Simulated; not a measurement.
# CrInSr2O6, r2SCAN: a self-consistent calculation at fixed positions

Program: an electronic-structure code (development build), plane waves with its own PAW datasets. The cell is a known structure type with other elements put in, at an estimated volume. It was generated, and needn't be a real material.

## Input

Lengths are in Å, energies in eV and positions fractional. Keys for the starting density, mixing and convergence are left out.

```yaml
crystal:
  lattice:
    - [0.0, 4.08504808, 4.08504808]
    - [4.08504808, 0.0, 4.08504808]
    - [4.08504808, 4.08504808, 0.0]
  atoms:
    - { symbol: Cr, position: [0.0, 0.0, 0.0], spin: 1.0 }
    - { symbol: In, position: [0.5, 0.5, 0.5] }
    - { symbol: Sr, position: [0.25, 0.25, 0.25] }
    - { symbol: Sr, position: [0.75, 0.75, 0.75] }
    - { symbol: O, position: [0.764378774, 0.235621226, 0.235621226] }
    - { symbol: O, position: [0.235621226, 0.764378774, 0.764378774] }
    - { symbol: O, position: [0.235621226, 0.764378774, 0.235621226] }
    - { symbol: O, position: [0.764378774, 0.235621226, 0.764378774] }
    - { symbol: O, position: [0.235621226, 0.235621226, 0.764378774] }
    - { symbol: O, position: [0.764378774, 0.764378774, 0.235621226] }
kpoints:
  mp_grid: { grid: [4, 4, 4], shift: [0.0, 0.0, 0.0] }
magnetization:
  spin_polarized: true
scf:
  occupations: { method: fermi_dirac, width: 0.0313 }
hamiltonian:
  pseudopotentials: { kind: paw }
  xc: r2scan
basis:
  ecutwfc: 500
```

## Result

- Free energy: -19524.2317 eV per cell, -1952.4232 eV per atom (its zero depends on the PAW datasets)
- Energy extrapolated to zero smearing: -19524.2315 eV per cell
- Valence electrons: 83
- k-points at the start of the run: 36 (the crystal's symmetry wasn't imposed)
- Spin: collinear
- Total spin moment of the cell: about 1.0 μB

Electrons near each atom are the smooth valence density's integral over a sphere (radii in Å: Cr 1.40, In 1.40, Sr 1.40, O 0.95). The spheres may overlap, only waves up to 11 Å⁻¹ are summed, and the values aren't ionic charges. The spin moments are the program's own, from other spheres that don't overlap.

| Atom | Electrons | Spin moment, μB |
|---|---|---|
| Cr 1 | 14.39 | 1.05 |
| In 2 | 11.63 | 0.00 |
| Sr 3 | 7.95 | 0.00 |
| Sr 4 | 7.95 | 0.00 |
| O 5 | 5.68 | -0.04 |
| O 6 | 5.68 | -0.04 |
| O 7 | 5.68 | -0.04 |
| O 8 | 5.68 | -0.04 |
| O 9 | 5.68 | -0.04 |
| O 10 | 5.68 | -0.04 |

Long-wave Fourier components of the smooth valence density, as its integral over the cell times exp(-iG·r), in electrons:

| h k l | d, Å | Re | Im |
|---|---|---|---|
| 0 0 1 | 4.717 | 4.38 | 0.00 |
| 0 1 0 | 4.717 | 4.37 | 0.00 |
| 1 0 0 | 4.717 | 4.38 | 0.00 |
| 1 1 1 | 4.717 | 4.38 | 0.00 |
| 0 1 1 | 4.085 | 18.2 | 0.00 |
| 1 0 1 | 4.085 | 18.2 | 0.00 |
| 1 1 0 | 4.085 | 18.2 | 0.00 |
| 0 1 -1 | 2.889 | 16.3 | 0.00 |
| 1 0 -1 | 2.889 | 16.4 | 0.00 |
| 1 1 2 | 2.889 | 16.4 | 0.00 |
| 1 -1 0 | 2.889 | 16.3 | 0.00 |
| 1 2 1 | 2.889 | 16.3 | 0.00 |
| 2 1 1 | 2.889 | 16.4 | 0.00 |
| 0 1 2 | 2.463 | 0.94 | 0.00 |

This state isn't known to be the ground state.
